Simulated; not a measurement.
# Ho2Ag2Sn2, r2SCAN: a self-consistent calculation at fixed positions

Program: an electronic-structure code (development build), plane waves with its own PAW datasets. The cell is strained, with displaced atoms. It was generated, and needn't be a real material.

## Input

Lengths are in Å, energies in eV and positions fractional. Keys for the starting density, mixing and convergence are left out.

```yaml
crystal:
  lattice:
    - [2.327663, 4.034036, 0.009562]
    - [-2.336277, 4.03901, 0.001455]
    - [0.012696, 0.009962, 7.335795]
  atoms:
    - { symbol: Ho, position: [0.077634, 0.012665, 0.001935] }
    - { symbol: Ho, position: [0.004942, 0.969013, 0.502159] }
    - { symbol: Ag, position: [0.369977, 0.316244, 0.664013] }
    - { symbol: Ag, position: [0.692607, 0.659222, 0.221856] }
    - { symbol: Sn, position: [0.31959, 0.319378, 0.304284] }
    - { symbol: Sn, position: [0.728188, 0.666687, 0.809297] }
kpoints:
  mp_grid: { grid: [5, 5, 3], shift: [0.0, 0.5, 0.5] }
magnetization:
  spin_polarized: false
scf:
  occupations: { method: fermi_dirac }
  lower_state_search: standard
hamiltonian:
  pseudopotentials: { kind: paw }
  xc: r2scan
basis:
  ecutwfc: 500
```

## Result

- Free energy: -49943.8386 eV per cell, -8323.9731 eV per atom (its zero depends on the PAW datasets)
- Energy extrapolated to zero smearing: -49943.4471 eV per cell
- Valence electrons: 108
- k-points at the start of the run: 38
- Spin: not polarised

Electrons near each atom are the smooth valence density's integral over a sphere (radii in Å: Ho 1.40, Ag 1.40, Sn 1.40). The spheres may overlap, only waves up to 11 Å⁻¹ are summed, and the values aren't ionic charges.

| Atom | Electrons |
|---|---|
| Ho 1 | 18.90 |
| Ho 2 | 18.95 |
| Ag 3 | 18.28 |
| Ag 4 | 18.25 |
| Sn 5 | 12.54 |
| Sn 6 | 12.43 |

Long-wave Fourier components of the smooth valence density, as its integral over the cell times exp(-iG·r), in electrons:

| h k l | d, Å | Re | Im |
|---|---|---|---|
| 0 0 1 | 7.336 | -5.60 | -2.33 |
| 0 1 0 | 4.042 | 8.05 | 0.33 |
| 1 1 0 | 4.037 | -0.12 | -2.67 |
| 1 0 0 | 4.035 | 8.79 | -4.02 |
| 0 0 2 | 3.668 | -4.13 | -5.85 |
| 0 1 -1 | 3.543 | -5.67 | 8.42 |
| 1 0 1 | 3.542 | 8.23 | 6.48 |
| 1 1 1 | 3.541 | -11.8 | -21.3 |
| 0 1 1 | 3.538 | 8.53 | 12.4 |
| 1 1 -1 | 3.532 | 8.77 | -26.0 |
| 1 0 -1 | 3.529 | -1.87 | 8.03 |
| 1 0 2 | 2.720 | 29.9 | -7.55 |
| 0 1 -2 | 2.719 | 44.3 | -3.44 |
| 1 1 2 | 2.718 | 45.4 | -3.20 |

This state isn't known to be the ground state.
